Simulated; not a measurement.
# Ir8Cm4, PBE: a self-consistent calculation at fixed positions

Program: an electronic-structure code (development build), plane waves with its own PAW datasets. The cell matches entry 1524325 of the Crystallography Open Database, at 1.020 times its volume per atom.

## Input

Lengths are in Å, energies in eV and positions fractional. Keys for the starting density, mixing and convergence are left out.

```yaml
crystal:
  lattice:
    - [3.80546478, 7.61092955, 3.80546478]
    - [3.80546478, 0.0, 3.80546478]
    - [-3.80546478, 0.0, 3.80546478]
  atoms:
    - { symbol: Ir, position: [0.125, 0.625, 0.5], spin: 1.0 }
    - { symbol: Ir, position: [0.625, 0.625, 0.0], spin: -1.0 }
    - { symbol: Ir, position: [0.375, 0.625, 0.75], spin: 1.0 }
    - { symbol: Ir, position: [0.875, 0.625, 0.25], spin: -1.0 }
    - { symbol: Ir, position: [0.375, 0.625, 0.25], spin: 1.0 }
    - { symbol: Ir, position: [0.875, 0.625, 0.75], spin: -1.0 }
    - { symbol: Ir, position: [0.125, 0.125, 0.5], spin: 1.0 }
    - { symbol: Ir, position: [0.625, 0.125, 0.0], spin: -1.0 }
    - { symbol: Cm, position: [0.0, 0.0, 0.0], spin: 7.0 }
    - { symbol: Cm, position: [0.5, 0.0, 0.5], spin: -7.0 }
    - { symbol: Cm, position: [0.25, 0.25, 0.0], spin: 7.0 }
    - { symbol: Cm, position: [0.75, 0.25, 0.5], spin: -7.0 }
kpoints:
  mp_grid: { grid: [3, 4, 4], shift: [0.5, 0.0, 0.5] }
magnetization:
  spin_polarized: true
scf:
  occupations: { method: fermi_dirac, width: 0.0884 }
hamiltonian:
  pseudopotentials: { kind: paw }
  xc: pbe
basis:
  ecutwfc: 420
```

## Result

- Free energy: -160268.0077 eV per cell, -13355.6673 eV per atom (its zero depends on the PAW datasets)
- Energy extrapolated to zero smearing: -160267.8992 eV per cell
- Valence electrons: 208
- k-points at the start of the run: 14
- Spin: collinear

Electrons near each atom are the smooth valence density's integral over a sphere (radii in Å: Ir 1.40, Cm 1.40). The spheres may overlap, only waves up to 11 Å⁻¹ are summed, and the values aren't ionic charges. The spin moments are the program's own, from other spheres that don't overlap.

| Atom | Electrons | Spin moment, μB |
|---|---|---|
| Ir 1 | 16.11 | -0.02 |
| Ir 2 | 16.11 | 0.02 |
| Ir 3 | 16.11 | 0.00 |
| Ir 4 | 16.11 | 0.00 |
| Ir 5 | 16.11 | 0.00 |
| Ir 6 | 16.11 | 0.00 |
| Ir 7 | 16.11 | -0.01 |
| Ir 8 | 16.11 | 0.01 |
| Cm 9 | 15.48 | 6.65 |
| Cm 10 | 15.48 | -6.65 |
| Cm 11 | 15.48 | 6.65 |
| Cm 12 | 15.48 | -6.65 |

Long-wave Fourier components of the smooth valence density, as its integral over the cell times exp(-iG·r), in electrons:

| h k l | d, Å | Re | Im |
|---|---|---|---|
| 0 1 0 | 4.394 | -11.1 | 11.1 |
| 1 0 1 | 4.394 | -11.1 | 11.1 |
| 1 0 -1 | 4.394 | -11.1 | 11.1 |
| 2 1 0 | 4.394 | -11.1 | -11.1 |
| 0 0 2 | 2.691 | 33.5 | 0.00 |
| 2 2 0 | 2.691 | 33.5 | 0.00 |
| 1 -1 1 | 2.691 | 33.5 | 0.00 |
| 1 -1 -1 | 2.691 | 33.5 | 0.00 |
| 3 1 1 | 2.691 | 33.5 | 0.00 |
| 3 1 -1 | 2.691 | 33.5 | 0.00 |
| 0 1 2 | 2.295 | 33.9 | -33.9 |
| 0 1 -2 | 2.295 | 33.9 | -33.9 |
| 1 2 1 | 2.295 | 34.0 | 34.0 |
| 1 2 -1 | 2.295 | 34.0 | 34.0 |

A later search on this cell and these settings reached a state 1.4 meV per atom lower, so the state above isn't the ground state. An open f shell has many self-consistent states, and a run often ends in a higher one.
